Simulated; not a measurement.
# LaP2, revPBE: a self-consistent calculation at fixed positions

Program: an electronic-structure code (development build), plane waves with its own PAW datasets. The cell is a known structure type with other elements put in, then strained and with its atoms displaced. It was generated, and needn't be a real material.

## Input

Lengths are in Å, energies in eV and positions fractional. Keys for the starting density, mixing and convergence are left out.

```yaml
crystal:
  lattice:
    - [0.003074, 3.020909, 3.028809]
    - [3.033642, 0.000903, 3.030979]
    - [3.030354, 3.019792, 0.00419]
  atoms:
    - { symbol: La, position: [0.981956, 0.031985, 0.977725] }
    - { symbol: P, position: [0.236764, 0.250879, 0.191862] }
    - { symbol: P, position: [0.772232, 0.744715, 0.741828] }
kpoints:
  mp_grid: { grid: [5, 5, 5], shift: [0.5, 0.5, 0.5] }
magnetization:
  spin_polarized: false
scf:
  occupations: { method: fermi_dirac }
  lower_state_search: "off"
hamiltonian:
  pseudopotentials: { kind: paw }
  xc: revpbe
basis:
  ecutwfc: 420
```

## Result

- Free energy: -7771.3035 eV per cell, -2590.4345 eV per atom (its zero depends on the PAW datasets)
- Energy extrapolated to zero smearing: -7771.2676 eV per cell
- Valence electrons: 21
- k-points at the start of the run: 63
- Spin: not polarised

Electrons near each atom are the smooth valence density's integral over a sphere (radii in Å: La 1.40, P 1.39). The spheres may overlap, only waves up to 11 Å⁻¹ are summed, and the values aren't ionic charges.

| Atom | Electrons |
|---|---|
| La 1 | 8.92 |
| P 2 | 4.79 |
| P 3 | 4.76 |

Long-wave Fourier components of the smooth valence density, as its integral over the cell times exp(-iG·r), in electrons:

| h k l | d, Å | Re | Im |
|---|---|---|---|
| 1 1 1 | 3.497 | 4.00 | 0.01 |
| 0 1 0 | 3.496 | 4.97 | -1.06 |
| 1 0 0 | 3.493 | 5.65 | 0.58 |
| 0 0 1 | 3.491 | 5.84 | 0.86 |
| 0 1 1 | 3.030 | 0.63 | -1.08 |
| 1 1 0 | 3.028 | 0.51 | -0.33 |
| 1 0 1 | 3.020 | 0.55 | 0.41 |
| 1 2 1 | 2.144 | 2.72 | -0.01 |
| 1 0 -1 | 2.140 | 2.83 | -0.30 |
| 1 -1 0 | 2.139 | 2.77 | 0.49 |
| 1 1 2 | 2.139 | 2.61 | 0.72 |
| 2 1 1 | 2.139 | 2.69 | 0.44 |
| 0 1 -1 | 2.138 | 2.72 | -0.80 |
| 1 2 2 | 1.828 | 0.93 | 0.03 |

This state isn't known to be the ground state.
